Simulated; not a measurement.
# ScMn4Al8, PBE: a self-consistent calculation at fixed positions

Program: an electronic-structure code (development build), plane waves with its own PAW datasets. The cell matches entry 1533996 of the Crystallography Open Database, at 1.027 times its volume per atom.

## Input

Lengths are in Å, energies in eV and positions fractional. Keys for the starting density, mixing and convergence are left out.

```yaml
crystal:
  lattice:
    - [0.0, 0.0, 5.108131]
    - [4.42589, -4.42589, 2.554066]
    - [4.42589, 4.42589, -2.554066]
  atoms:
    - { symbol: Sc, position: [0.0, 0.0, 0.0] }
    - { symbol: Mn, position: [0.5, 0.0, 0.5] }
    - { symbol: Mn, position: [0.5, 0.5, 0.0] }
    - { symbol: Mn, position: [0.0, 0.0, 0.5] }
    - { symbol: Mn, position: [0.0, 0.5, 0.0] }
    - { symbol: Al, position: [0.5, 0.781, 0.781] }
    - { symbol: Al, position: [0.281, 0.219, 0.781] }
    - { symbol: Al, position: [0.5, 0.219, 0.219] }
    - { symbol: Al, position: [0.719, 0.781, 0.219] }
    - { symbol: Al, position: [0.0, 0.3378, 0.3378] }
    - { symbol: Al, position: [0.3378, 0.6622, 0.3378] }
    - { symbol: Al, position: [0.0, 0.6622, 0.6622] }
    - { symbol: Al, position: [0.6622, 0.3378, 0.6622] }
kpoints:
  mp_grid: { grid: [4, 3, 3], shift: [0.5, 0.0, 0.0] }
magnetization:
  spin_polarized: false
scf:
  occupations: { method: fermi_dirac }
  lower_state_search: "off"
hamiltonian:
  pseudopotentials: { kind: paw }
  xc: pbe
basis:
  ecutwfc: 420
```

## Result

- Free energy: -22035.1524 eV per cell, -1695.0117 eV per atom (its zero depends on the PAW datasets)
- Energy extrapolated to zero smearing: -22034.9859 eV per cell
- Valence electrons: 95
- k-points at the start of the run: 12
- Spin: not polarised

Electrons near each atom are the smooth valence density's integral over a sphere (radii in Å: Sc 1.40, Mn 1.40, Al 1.40). The spheres may overlap, only waves up to 11 Å⁻¹ are summed, and the values aren't ionic charges.

| Atom | Electrons |
|---|---|
| Sc 1 | 9.42 |
| Mn 2 | 14.76 |
| Mn 3 | 14.76 |
| Mn 4 | 14.76 |
| Mn 5 | 14.76 |
| Al 6 | 2.36 |
| Al 7 | 2.36 |
| Al 8 | 2.36 |
| Al 9 | 2.36 |
| Al 10 | 2.19 |
| Al 11 | 2.19 |
| Al 12 | 2.19 |
| Al 13 | 2.19 |

Long-wave Fourier components of the smooth valence density, as its integral over the cell times exp(-iG·r), in electrons:

| h k l | d, Å | Re | Im |
|---|---|---|---|
| 0 0 1 | 6.259 | 6.68 | 0.00 |
| 0 1 0 | 6.259 | 6.68 | 0.00 |
| 0 1 1 | 4.426 | -40.4 | 0.00 |
| 0 1 -1 | 4.426 | -40.3 | 0.00 |
| 1 0 0 | 4.424 | 6.15 | 0.00 |
| 1 0 -1 | 4.424 | 6.15 | 0.00 |
| 1 1 0 | 4.424 | 6.15 | 0.00 |
| 1 1 -1 | 4.424 | 6.15 | 0.00 |
| 0 0 2 | 3.130 | 45.8 | 0.00 |
| 0 2 0 | 3.130 | 45.8 | 0.00 |
| 1 0 1 | 3.129 | 6.23 | 0.00 |
| 1 0 -2 | 3.129 | 6.23 | 0.00 |
| 1 1 1 | 3.129 | 6.23 | 0.00 |
| 1 1 -2 | 3.129 | 6.23 | 0.00 |

This state isn't known to be the ground state.
